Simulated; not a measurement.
# Pu2Sb2, PBE: a self-consistent calculation at fixed positions

Program: an electronic-structure code (development build), plane waves with its own PAW datasets. The cell is a known structure type with other elements put in, at an estimated volume. It was generated, and needn't be a real material.

## Input

Lengths are in Å, energies in eV and positions fractional. Keys for the starting density, mixing and convergence are left out.

```yaml
crystal:
  lattice:
    - [3.17148536, 3.17148536, 0.0]
    - [-3.17148536, 3.17148536, 0.0]
    - [0.0, 0.0, 6.34297072]
  atoms:
    - { symbol: Pu, position: [0.0, 0.0, 0.0], spin: 5.0 }
    - { symbol: Pu, position: [0.5, 0.5, 0.5], spin: 5.0 }
    - { symbol: Sb, position: [0.0, 0.0, 0.5] }
    - { symbol: Sb, position: [0.5, 0.5, 0.0] }
kpoints:
  mp_grid: { grid: [4, 4, 3], shift: [0.0, 0.0, 0.0] }
magnetization:
  spin_polarized: true
scf:
  occupations: { method: fermi_dirac }
hamiltonian:
  pseudopotentials: { kind: paw }
  xc: pbe
basis:
  ecutwfc: 420
```

## Result

- Free energy: -43115.3718 eV per cell, -10778.8429 eV per atom (its zero depends on the PAW datasets)
- Energy extrapolated to zero smearing: -43115.1057 eV per cell
- Valence electrons: 62
- k-points at the start of the run: 12
- Spin: collinear
- Total spin moment of the cell: about 10.2 μB

Electrons near each atom are the smooth valence density's integral over a sphere (radii in Å: Pu 1.40, Sb 1.40). The spheres may overlap, only waves up to 11 Å⁻¹ are summed, and the values aren't ionic charges. The spin moments are the program's own, from other spheres that don't overlap.

| Atom | Electrons | Spin moment, μB |
|---|---|---|
| Pu 1 | 13.20 | 4.97 |
| Pu 2 | 13.20 | 4.97 |
| Sb 3 | 13.28 | -0.17 |
| Sb 4 | 13.28 | -0.17 |

Long-wave Fourier components of the smooth valence density, as the integral over the cell of the density times exp(-iG·r), in electrons:

| h k l | d, Å | Re | Im |
|---|---|---|---|
| 0 1 1 | 3.662 | -2.17 | 0.00 |
| 0 1 -1 | 3.662 | -2.17 | 0.00 |
| 1 0 1 | 3.662 | -2.17 | 0.00 |
| 1 0 -1 | 3.662 | -2.17 | 0.00 |
| 0 0 2 | 3.171 | 34.5 | 0.00 |
| 1 1 0 | 3.171 | 34.5 | 0.00 |
| 1 -1 0 | 3.171 | 34.5 | 0.00 |
| 0 2 0 | 2.243 | 22.6 | 0.00 |
| 1 1 2 | 2.243 | 22.6 | 0.00 |
| 1 1 -2 | 2.243 | 22.6 | 0.00 |
| 1 -1 2 | 2.243 | 22.6 | 0.00 |
| 1 -1 -2 | 2.243 | 22.6 | 0.00 |
| 2 0 0 | 2.243 | 22.6 | 0.00 |
| 0 1 3 | 1.913 | -4.55 | 0.00 |

This state isn't known to be the ground state. An open f shell has many self-consistent states, and a run often ends in a higher one.
